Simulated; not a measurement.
# Zn2FeCuS4, revPBE: a self-consistent calculation at fixed positions

Program: an electronic-structure code (development build), plane waves with its own PAW datasets. The cell is a known structure type with other elements put in, at an estimated volume. It was generated, and needn't be a real material.

## Input

Lengths are in Å, energies in eV and positions fractional. Keys for the starting density, mixing and convergence are left out.

```yaml
crystal:
  lattice:
    - [0.0, 5.28192277, 0.0]
    - [5.28192277, 0.0, 0.0]
    - [2.64096138, 2.64096138, -5.21401041]
  atoms:
    - { symbol: Zn, position: [0.75, 0.25, 0.5] }
    - { symbol: Zn, position: [0.25, 0.75, 0.5] }
    - { symbol: Fe, position: [0.0, 0.0, 0.0], spin: 4, spin_axis: [0.31943, 0.70729, -0.63064] }
    - { symbol: Cu, position: [0.5, 0.5, 0.0], spin: 1, spin_axis: [-0.44975, 0.09637, 0.88794] }
    - { symbol: S, position: [0.62745, 0.62745, 0.25288] }
    - { symbol: S, position: [0.37255, 0.88033, 0.74712] }
    - { symbol: S, position: [0.11967, 0.11967, 0.25288] }
    - { symbol: S, position: [0.88033, 0.37255, 0.74712] }
kpoints:
  mp_grid: { grid: [4, 4, 4], shift: [0.0, 0.0, 0.5] }
magnetization:
  noncollinear: true
  spin_orbit: false
scf:
  occupations: { method: fermi_dirac }
hamiltonian:
  pseudopotentials: { kind: paw }
  xc: revpbe
basis:
  ecutwfc: 420
```

## Result

- Free energy: -21380.7254 eV per cell, -2672.5907 eV per atom (its zero depends on the PAW datasets)
- Energy extrapolated to zero smearing: -21380.6741 eV per cell
- Valence electrons: 83
- k-points at the start of the run: 11
- Spin: spinor wavefunctions
- Total spin moment of the cell: about (1.4, 3.1, -2.7) μB

Electrons near each atom are the smooth valence density's integral over a sphere (radii in Å: Zn 1.40, Fe 1.40, Cu 1.40, S 1.32). The spheres may overlap, only waves up to 11 Å⁻¹ are summed, and the values aren't ionic charges. The spin moments are the program's own, under a smooth weight round each atom that overlaps its neighbours', so an atom can show some of a neighbour's spin and they needn't add up to the total.

| Atom | Electrons | Spin moment (x, y, z), μB |
|---|---|---|
| Zn 1 | 11.72 | 0.02, 0.04, -0.03 |
| Zn 2 | 11.72 | 0.02, 0.04, -0.03 |
| Fe 3 | 15.73 | 1.01, 2.28, -1.99 |
| Cu 4 | 18.75 | 0.04, 0.09, -0.08 |
| S 5 | 5.55 | 0.05, 0.10, -0.09 |
| S 6 | 5.55 | 0.05, 0.10, -0.09 |
| S 7 | 5.55 | 0.05, 0.10, -0.09 |
| S 8 | 5.55 | 0.05, 0.10, -0.09 |

Long-wave Fourier components of the smooth valence density, as its integral over the cell times exp(-iG·r), in electrons:

| h k l | d, Å | Re | Im |
|---|---|---|---|
| 0 0 1 | 5.214 | 10.0 | 0.00 |
| 0 1 0 | 4.712 | -2.92 | 0.00 |
| 0 1 1 | 4.712 | -2.92 | 0.00 |
| 1 0 0 | 4.712 | -2.92 | 0.00 |
| 1 0 1 | 4.712 | -2.92 | 0.00 |
| 1 -1 0 | 3.735 | 9.77 | 0.00 |
| 1 1 1 | 3.735 | 9.77 | 0.00 |
| 1 1 0 | 3.036 | 42.9 | -10.8 |
| 1 1 2 | 3.036 | 42.9 | 10.8 |
| 1 -1 1 | 3.036 | 42.9 | -10.8 |
| 1 -1 -1 | 3.036 | 42.9 | 10.8 |
| 0 1 2 | 2.904 | -3.43 | 0.00 |
| 0 1 -1 | 2.904 | -3.43 | 0.00 |
| 1 0 2 | 2.904 | -3.43 | 0.00 |

This state isn't known to be the ground state.
